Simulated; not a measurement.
# AuN2C2S2, PBE: a self-consistent calculation at fixed positions

Program: an electronic-structure code (development build), plane waves with its own PAW datasets. The cell is a known structure type with other elements put in, at an estimated volume. It was generated, and needn't be a real material.

## Input

Lengths are in Å, energies in eV and positions fractional. Keys for the starting density, mixing and convergence are left out.

```yaml
crystal:
  lattice:
    - [0.0, 3.708801, 0.0]
    - [5.384038, -1.854401, 0.0]
    - [1.900099, 0.0, -6.023041]
  atoms:
    - { symbol: Au, position: [0.0, 0.0, 0.0] }
    - { symbol: "N", position: [0.8675, 0.735, 0.8301] }
    - { symbol: "N", position: [0.1325, 0.265, 0.1699] }
    - { symbol: C, position: [0.7633, 0.5266, 0.7914] }
    - { symbol: C, position: [0.2367, 0.4734, 0.2086] }
    - { symbol: S, position: [0.6222, 0.2444, 0.7457] }
    - { symbol: S, position: [0.3778, 0.7556, 0.2543] }
kpoints:
  mp_grid: { grid: [5, 4, 3], shift: [0.5, 0.5, 0.0] }
magnetization:
  spin_polarized: false
scf:
  occupations: { method: cold, width: 0.0606 }
  lower_state_search: "off"
hamiltonian:
  pseudopotentials: { kind: paw }
  xc: pbe
basis:
  ecutwfc: 420
```

## Result

- Free energy: -16219.2436 eV per cell, -2317.0348 eV per atom (its zero depends on the PAW datasets)
- Energy extrapolated to zero smearing: -16219.2431 eV per cell
- Valence electrons: 49
- k-points at the start of the run: 30
- Spin: not polarised

Electrons near each atom are the smooth valence density's integral over a sphere (radii in Å: Au 1.40, N 1.02, C 1.06, S 1.32). The spheres may overlap, only waves up to 11 Å⁻¹ are summed, and the values aren't ionic charges.

| Atom | Electrons |
|---|---|
| Au 1 | 18.11 |
| N 2 | 5.28 |
| N 3 | 5.28 |
| C 4 | 4.69 |
| C 5 | 4.69 |
| S 6 | 5.74 |
| S 7 | 5.74 |

Long-wave Fourier components of the smooth valence density, as its integral over the cell times exp(-iG·r), in electrons:

| h k l | d, Å | Re | Im |
|---|---|---|---|
| 0 0 1 | 6.023 | 22.4 | 0.00 |
| 0 1 0 | 5.135 | 8.92 | 0.00 |
| 0 1 1 | 4.660 | 13.3 | 0.00 |
| 1 0 0 | 3.488 | 13.9 | 0.00 |
| 1 -1 0 | 3.488 | 13.9 | 0.00 |
| 0 1 -1 | 3.431 | 12.2 | 0.00 |
| 1 0 1 | 3.162 | 1.71 | 0.00 |
| 1 -1 -1 | 3.162 | 1.71 | 0.00 |
| 0 1 2 | 3.025 | 9.54 | 0.00 |
| 0 0 2 | 3.011 | -0.85 | 0.00 |
| 1 0 -1 | 2.893 | 25.1 | 0.00 |
| 1 -1 1 | 2.893 | 25.1 | 0.00 |
| 0 2 1 | 2.669 | 11.2 | 0.00 |
| 0 2 0 | 2.567 | 3.77 | 0.00 |

This state isn't known to be the ground state.
